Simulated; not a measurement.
# AsO3Re, r2SCAN0: a self-consistent calculation at fixed positions

Program: an electronic-structure code (development build), plane waves with its own PAW datasets. The cell is a known structure type with other elements put in, at an estimated volume. It was generated, and needn't be a real material.

## Input

Lengths are in Å, energies in eV and positions fractional. Keys for the starting density, mixing and convergence are left out.

```yaml
crystal:
  lattice:
    - [3.535793, 0.0, 0.0]
    - [0.0, 3.535793, 0.0]
    - [0.0, 0.0, 3.535793]
  atoms:
    - { symbol: As, position: [0.0, 0.0, 0.0], spin: 0.0 }
    - { symbol: O, position: [0.0, 0.5, 0.5], spin: 0.0 }
    - { symbol: O, position: [0.5, 0.0, 0.5], spin: 0.0 }
    - { symbol: O, position: [0.5, 0.5, 0.0], spin: 0.0 }
    - { symbol: Re, position: [0.5, 0.5, 0.5], spin: 2.0 }
kpoints:
  mp_grid: { grid: [5, 5, 5], shift: [0, 0, 0] }
magnetization:
  spin_polarized: true
scf:
  occupations: { method: fermi_dirac }
hamiltonian:
  pseudopotentials: { kind: paw }
  xc: r2scan0
basis:
  ecutwfc: 500
```

## Result

- Free energy: -17434.3261 eV per cell, -3486.8652 eV per atom (its zero depends on the PAW datasets)
- Energy extrapolated to zero smearing: -17434.3150 eV per cell
- Valence electrons: 48
- k-points at the start of the run: 10
- Spin: collinear
- Total spin moment of the cell: about 0.1 μB

Electrons near each atom are the smooth valence density's integral over a sphere (radii in Å: As 1.40, O 0.95, Re 1.40). The spheres may overlap, only waves up to 11 Å⁻¹ are summed, and the values aren't ionic charges. The spin moments are the program's own, from other spheres that don't overlap.

| Atom | Electrons | Spin moment, μB |
|---|---|---|
| As 1 | 13.85 | 0.04 |
| O 2 | 6.15 | 0.00 |
| O 3 | 6.15 | 0.00 |
| O 4 | 6.15 | 0.00 |
| Re 5 | 17.00 | 0.03 |

Long-wave Fourier components of the smooth valence density, as its integral over the cell times exp(-iG·r), in electrons:

| h k l | d, Å | Re | Im |
|---|---|---|---|
| 0 0 1 | 3.536 | -3.32 | 0.00 |
| 0 1 0 | 3.536 | -3.32 | 0.00 |
| 1 0 0 | 3.536 | -3.32 | 0.00 |
| 0 1 1 | 2.500 | 11.4 | 0.00 |
| 0 1 -1 | 2.500 | 11.4 | 0.00 |
| 1 0 1 | 2.500 | 11.4 | 0.00 |
| 1 0 -1 | 2.500 | 11.4 | 0.00 |
| 1 1 0 | 2.500 | 11.4 | 0.00 |
| 1 -1 0 | 2.500 | 11.4 | 0.00 |
| 1 1 1 | 2.041 | 12.0 | 0.00 |
| 1 1 -1 | 2.041 | 12.0 | 0.00 |
| 1 -1 1 | 2.041 | 12.0 | 0.00 |
| 1 -1 -1 | 2.041 | 12.0 | 0.00 |
| 0 0 2 | 1.768 | 17.5 | 0.00 |

A later search on this cell and these settings reached a state 12 meV per atom lower, so the state above isn't the ground state.
